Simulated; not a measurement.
# Ni12Hf4, PBE: a self-consistent calculation at fixed positions

Program: an electronic-structure code (development build), plane waves with its own PAW datasets. The cell is a known structure type with other elements put in, then strained and with its atoms displaced. It was generated, and needn't be a real material.

## Input

Lengths are in Å, energies in eV and positions fractional. Keys for the starting density, mixing and convergence are left out.

```yaml
crystal:
  lattice:
    - [5.394499, -0.02786, -0.020934]
    - [-2.721378, 4.576108, -0.034595]
    - [-0.034201, -0.085011, 8.655075]
  atoms:
    - { symbol: Ni, position: [0.507303, 0.997429, 0.999322] }
    - { symbol: Ni, position: [0.497363, 0.503025, 0.488983] }
    - { symbol: Ni, position: [0.013853, 0.517584, 0.000362] }
    - { symbol: Ni, position: [0.492904, 0.007044, 0.495475] }
    - { symbol: Ni, position: [0.495601, 0.495391, 0.002266] }
    - { symbol: Ni, position: [0.002621, 0.507972, 0.501667] }
    - { symbol: Hf, position: [0.332835, 0.666258, 0.256901] }
    - { symbol: Hf, position: [0.671177, 0.33732, 0.747069] }
    - { symbol: Hf, position: [0.020414, 0.006759, 0.002695] }
    - { symbol: Hf, position: [0.01476, 0.0068, 0.496333] }
    - { symbol: Ni, position: [0.852722, 0.683442, 0.247203] }
    - { symbol: Ni, position: [0.167503, 0.825808, 0.751851] }
    - { symbol: Ni, position: [0.315983, 0.16525, 0.251838] }
    - { symbol: Ni, position: [0.166735, 0.324176, 0.743665] }
    - { symbol: Ni, position: [0.856765, 0.165343, 0.237089] }
    - { symbol: Ni, position: [0.67059, 0.822842, 0.756777] }
kpoints:
  mp_grid: { grid: [4, 4, 2], shift: [0.5, 0.0, 0.5] }
magnetization:
  spin_polarized: false
scf:
  occupations: { method: fermi_dirac }
  lower_state_search: "off"
hamiltonian:
  pseudopotentials: { kind: paw }
  xc: pbe
basis:
  ecutwfc: 420
```

## Result

- Free energy: -132969.3210 eV per cell, -8310.5826 eV per atom (its zero depends on the PAW datasets)
- Energy extrapolated to zero smearing: -132969.2590 eV per cell
- Valence electrons: 320
- k-points at the start of the run: 16
- Spin: not polarised

Electrons near each atom are the smooth valence density's integral over a sphere (radii in Å: Ni 1.38, Hf 1.40). The spheres may overlap, only waves up to 11 Å⁻¹ are summed, and the values aren't ionic charges.

| Atom | Electrons |
|---|---|
| Ni 1 | 17.80 |
| Ni 2 | 17.87 |
| Ni 3 | 17.84 |
| Ni 4 | 17.83 |
| Ni 5 | 17.82 |
| Ni 6 | 17.85 |
| Hf 7 | 24.26 |
| Hf 8 | 24.19 |
| Hf 9 | 24.30 |
| Hf 10 | 24.26 |
| Ni 11 | 17.87 |
| Ni 12 | 17.85 |
| Ni 13 | 17.96 |
| Ni 14 | 17.83 |
| Ni 15 | 17.88 |
| Ni 16 | 17.79 |

Long-wave Fourier components of the smooth valence density, as its integral over the cell times exp(-iG·r), in electrons:

| h k l | d, Å | Re | Im |
|---|---|---|---|
| 0 0 1 | 8.654 | 0.30 | -2.66 |
| 1 -1 0 | 4.665 | 10.3 | -2.72 |
| 1 0 0 | 4.622 | 11.4 | -9.85 |
| 0 1 0 | 4.561 | 6.14 | 1.67 |
| 0 0 2 | 4.327 | 0.20 | 1.38 |
| 1 -1 1 | 4.112 | 11.5 | -2.26 |
| 1 0 -1 | 4.106 | 13.6 | 5.40 |
| 1 -1 -1 | 4.101 | -11.2 | 5.59 |
| 0 1 -1 | 4.068 | -7.23 | 4.12 |
| 1 0 1 | 4.048 | -11.6 | -1.06 |
| 0 1 1 | 4.003 | 10.7 | -1.53 |
| 1 0 -2 | 3.186 | 4.09 | 2.37 |
| 1 -1 2 | 3.177 | 8.05 | -2.35 |
| 0 1 -2 | 3.171 | 17.3 | -1.20 |

This state isn't known to be the ground state.
